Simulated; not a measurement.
# TlLa3Ru2F6, a composed functional: a self-consistent calculation at fixed positions

Program: an electronic-structure code (development build), plane waves with its own PAW datasets. The cell is a stack of two films. It was generated, and needn't be a real material.

## Input

Lengths are in Å, energies in eV and positions fractional. Keys for the starting density, mixing and convergence are left out.

```yaml
crystal:
  lattice:
    - [5.169163, 0.118815, -0.028242]
    - [-0.113805, -5.006976, -0.111265]
    - [-0.049443, 0.203365, 9.061059]
  atoms:
    - { symbol: Tl, position: [0.47534, 0.317174, 0.410424] }
    - { symbol: La, position: [0.944523, 0.829516, 0.405213] }
    - { symbol: La, position: [0.958397, 0.31463, 0.149358] }
    - { symbol: La, position: [0.441208, 0.838469, 0.135139] }
    - { symbol: Ru, position: [0.141887, 0.288523, 0.805581] }
    - { symbol: Ru, position: [0.657177, 0.798132, 0.806853] }
    - { symbol: F, position: [0.973519, 0.653933, 0.775643] }
    - { symbol: F, position: [0.140454, 0.219333, 0.610032] }
    - { symbol: F, position: [0.861152, 0.167143, 0.86202] }
    - { symbol: F, position: [0.314999, 0.011846, 0.885869] }
    - { symbol: F, position: [0.604005, 0.986627, 0.632116] }
    - { symbol: F, position: [0.450162, 0.484155, 0.774481] }
kpoints:
  mp_grid: { grid: [4, 4, 2], shift: [0.5, 0.0, 0.5] }
magnetization:
  spin_polarized: false
scf:
  occupations: { method: fermi_dirac }
  lower_state_search: "off"
hamiltonian:
  pseudopotentials: { kind: paw }
  xc:
    exchange: { pbe: { weight: 1.0, kappa: 0.705, mu: 0.2707 } }
    correlation: lda
basis:
  ecutwfc: 420
```

## Result

- Free energy: -47545.0805 eV per cell, -3962.0900 eV per atom (its zero depends on the PAW datasets)
- Energy extrapolated to zero smearing: -47544.8574 eV per cell
- Valence electrons: 120
- k-points at the start of the run: 16
- Spin: not polarised

Electrons near each atom are the smooth valence density's integral over a sphere (radii in Å: Tl 1.40, La 1.40, Ru 1.40, F 0.96). The spheres may overlap, only waves up to 11 Å⁻¹ are summed, and the values aren't ionic charges.

| Atom | Electrons |
|---|---|
| Tl 1 | 11.35 |
| La 2 | 8.24 |
| La 3 | 8.36 |
| La 4 | 8.33 |
| Ru 5 | 17.00 |
| Ru 6 | 15.73 |
| F 7 | 6.82 |
| F 8 | 6.82 |
| F 9 | 7.02 |
| F 10 | 6.82 |
| F 11 | 6.75 |
| F 12 | 6.88 |

Long-wave Fourier components of the smooth valence density, as its integral over the cell times exp(-iG·r), in electrons:

| h k l | d, Å | Re | Im |
|---|---|---|---|
| 0 0 1 | 9.054 | 6.13 | 33.8 |
| 1 0 0 | 5.165 | -1.23 | -2.00 |
| 0 1 0 | 4.999 | 8.25 | -10.6 |
| 0 0 2 | 4.527 | -27.0 | 21.9 |
| 1 0 -1 | 4.510 | 3.27 | -3.44 |
| 1 0 1 | 4.462 | 4.72 | 1.24 |
| 0 1 -1 | 4.462 | 0.11 | 1.57 |
| 0 1 1 | 4.295 | 3.32 | 6.80 |
| 1 -1 0 | 3.678 | 15.0 | 17.2 |
| 1 1 0 | 3.512 | -23.5 | -5.75 |
| 1 -1 1 | 3.437 | -26.7 | 26.2 |
| 0 1 -2 | 3.433 | 6.57 | -2.50 |
| 1 0 -2 | 3.425 | -2.12 | -2.33 |
| 1 0 2 | 3.384 | -4.40 | -2.07 |

This state isn't known to be the ground state.
